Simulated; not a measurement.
# Fe2O4Tl2, PBE +U with spin-orbit coupling: a self-consistent calculation at fixed positions

Program: an electronic-structure code (development build), plane waves with its own PAW datasets. The cell is strained, with displaced atoms. It was generated, and needn't be a real material.

## Input

Lengths are in Å, energies in eV and positions fractional. Keys for the starting density, mixing and convergence are left out.

```yaml
crystal:
  lattice:
    - [5.55484, 0.251672, 0.109574]
    - [-2.559465, 4.595935, -0.013405]
    - [-0.049112, -3.105897, 4.620829]
  atoms:
    - { symbol: Fe, position: [0.349307, 0.721251, 0.085289], spin: 4, spin_axis: [-0.00882, -0.55783, 0.82991] }
    - { symbol: Fe, position: [0.613864, 0.251638, 0.885063], spin: 4, spin_axis: [-0.00882, -0.55783, 0.82991] }
    - { symbol: O, position: [0.506601, 0.987562, 0.515783] }
    - { symbol: O, position: [0.482703, 0.993679, 0.011239] }
    - { symbol: O, position: [0.002687, 0.509651, 0.993541] }
    - { symbol: O, position: [0.472453, 0.47802, 0.006756] }
    - { symbol: Tl, position: [0.092375, 0.252468, 0.358535] }
    - { symbol: Tl, position: [0.878007, 0.734755, 0.616956] }
kpoints:
  mp_grid: { grid: [4, 5, 4], shift: [0.0, 0.5, 0.0] }
magnetization:
  noncollinear: true
  spin_orbit: true
scf:
  occupations: { method: cold, width: 0.0111 }
hamiltonian:
  pseudopotentials: { kind: paw_fr }
  xc: pbe
  hubbard:
    projectors: all-electron-ortho-atomic
    sites: [{ species: Fe, l: d, u_eff: 3.73 }]
basis:
  ecutwfc: 420
```

## Result

- Free energy: -34180.6895 eV per cell, -4272.5862 eV per atom (its zero depends on the PAW datasets)
- Energy extrapolated to zero smearing: -34180.6895 eV per cell
- Valence electrons: 82
- k-points at the start of the run: 80
- Spin: spinor wavefunctions
- Total spin moment of the cell: about (0.0, 0.0, 0.0) μB

Electrons near each atom are the smooth valence density's integral over a sphere (radii in Å: Fe 1.40, O 0.95, Tl 1.40). The spheres may overlap, only waves up to 11 Å⁻¹ are summed, and the values aren't ionic charges. The spin moments are the program's own, under a smooth weight round each atom that overlaps its neighbours', so an atom can show some of a neighbour's spin and they needn't add up to the total.

| Atom | Electrons | Spin moment (x, y, z), μB |
|---|---|---|
| Fe 1 | 18.90 | -1.86, 0.10, 2.65 |
| Fe 2 | 18.16 | 1.91, -0.10, -2.73 |
| O 3 | 5.69 | 0.16, -0.01, -0.23 |
| O 4 | 6.03 | -0.15, 0.01, 0.21 |
| O 5 | 5.82 | -0.14, 0.01, 0.20 |
| O 6 | 6.07 | 0.00, 0.00, -0.01 |
| Tl 7 | 11.14 | 0.00, 0.00, 0.00 |
| Tl 8 | 11.14 | -0.01, 0.00, 0.01 |

Eigenvalues of the Hubbard occupation matrices (spin and orbital together):

- Fe 1 3d: 0.20 0.22 0.28 0.33 0.34 0.92 0.93 0.96 0.98 0.98
- Fe 2 3d: 0.19 0.21 0.28 0.30 0.33 0.94 0.95 0.97 0.98 0.98

Long-wave Fourier components of the smooth valence density, as its integral over the cell times exp(-iG·r), in electrons:

| h k l | d, Å | Re | Im |
|---|---|---|---|
| 1 0 0 | 4.748 | -13.8 | -2.08 |
| 0 0 1 | 4.645 | 19.3 | 1.15 |
| 0 1 -1 | 4.439 | -13.9 | -1.17 |
| 1 -1 0 | 4.329 | -17.6 | 0.25 |
| 1 0 -1 | 3.967 | -4.09 | -2.12 |
| 0 1 0 | 3.928 | -3.32 | -0.03 |
| 1 -1 1 | 3.880 | 0.55 | -1.50 |
| 1 0 1 | 2.913 | -34.3 | -8.01 |
| 1 1 -1 | 2.842 | 34.4 | 4.75 |
| 0 1 -2 | 2.780 | -33.5 | 5.17 |
| 2 -1 0 | 2.767 | 33.1 | 3.95 |
| 1 -1 -1 | 2.742 | -33.1 | 1.25 |
| 1 -2 1 | 2.629 | 31.9 | 2.00 |
| 1 1 0 | 2.462 | 0.55 | 3.00 |

This state isn't known to be the ground state.
